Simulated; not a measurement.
# Br, PBE: a self-consistent calculation at fixed positions

Program: an electronic-structure code (development build), plane waves with its own PAW datasets. The system is an isolated atom, molecule or cluster in a periodic box.

## Input

Lengths are in Å, energies in eV and positions fractional. Keys for the starting density, mixing and convergence are left out.

```yaml
crystal:
  lattice:
    - [8.968908, 0.0, 0.0]
    - [0.0, 8.265554, 0.0]
    - [0.0, 0.0, 8.494678]
  atoms:
    - { symbol: Br, position: [0.669805, 0.302187, 0.72685] }
kpoints:
  mp_grid: { grid: [1, 1, 1], shift: [0.0, 0.0, 0.0] }
magnetization:
  spin_polarized: false
scf:
  occupations: { method: fermi_dirac }
  lower_state_search: "off"
hamiltonian:
  pseudopotentials: { kind: paw }
  xc: pbe
basis:
  ecutwfc: 420
```

## Result

- Free energy: -2781.8227 eV per cell, -2781.8227 eV per atom (its zero depends on the PAW datasets)
- Energy extrapolated to zero smearing: -2781.6875 eV per cell
- Valence electrons: 7
- k-points at the start of the run: 1
- Spin: not polarised

Electrons near each atom are the smooth valence density's integral over a sphere (radii in Å: Br 1.40). The spheres may overlap, only waves up to 11 Å⁻¹ are summed, and the values aren't ionic charges.

| Atom | Electrons |
|---|---|
| Br 1 | 5.71 |

Long-wave Fourier components of the smooth valence density, as its integral over the cell times exp(-iG·r), in electrons:

| h k l | d, Å | Re | Im |
|---|---|---|---|
| 1 0 0 | 8.969 | -3.04 | 5.51 |
| 0 0 1 | 8.495 | -0.90 | 6.15 |
| 0 1 0 | 8.266 | -1.99 | -5.85 |
| 1 0 1 | 6.168 | -4.46 | -3.39 |
| 1 0 -1 | 6.168 | 5.25 | 1.96 |
| 1 1 0 | 6.078 | 5.48 | 0.97 |
| 1 -1 0 | 6.078 | -3.75 | -4.11 |
| 0 1 1 | 5.924 | 5.41 | -1.00 |
| 0 1 -1 | 5.924 | -4.89 | 2.51 |
| 1 1 1 | 4.943 | -1.57 | 4.70 |
| 1 1 -1 | 4.943 | 0.15 | -4.95 |
| 1 -1 1 | 4.943 | 4.11 | -2.77 |
| 1 -1 -1 | 4.943 | -3.14 | 3.83 |
| 2 0 0 | 4.484 | -2.46 | -3.90 |

This state isn't known to be the ground state.
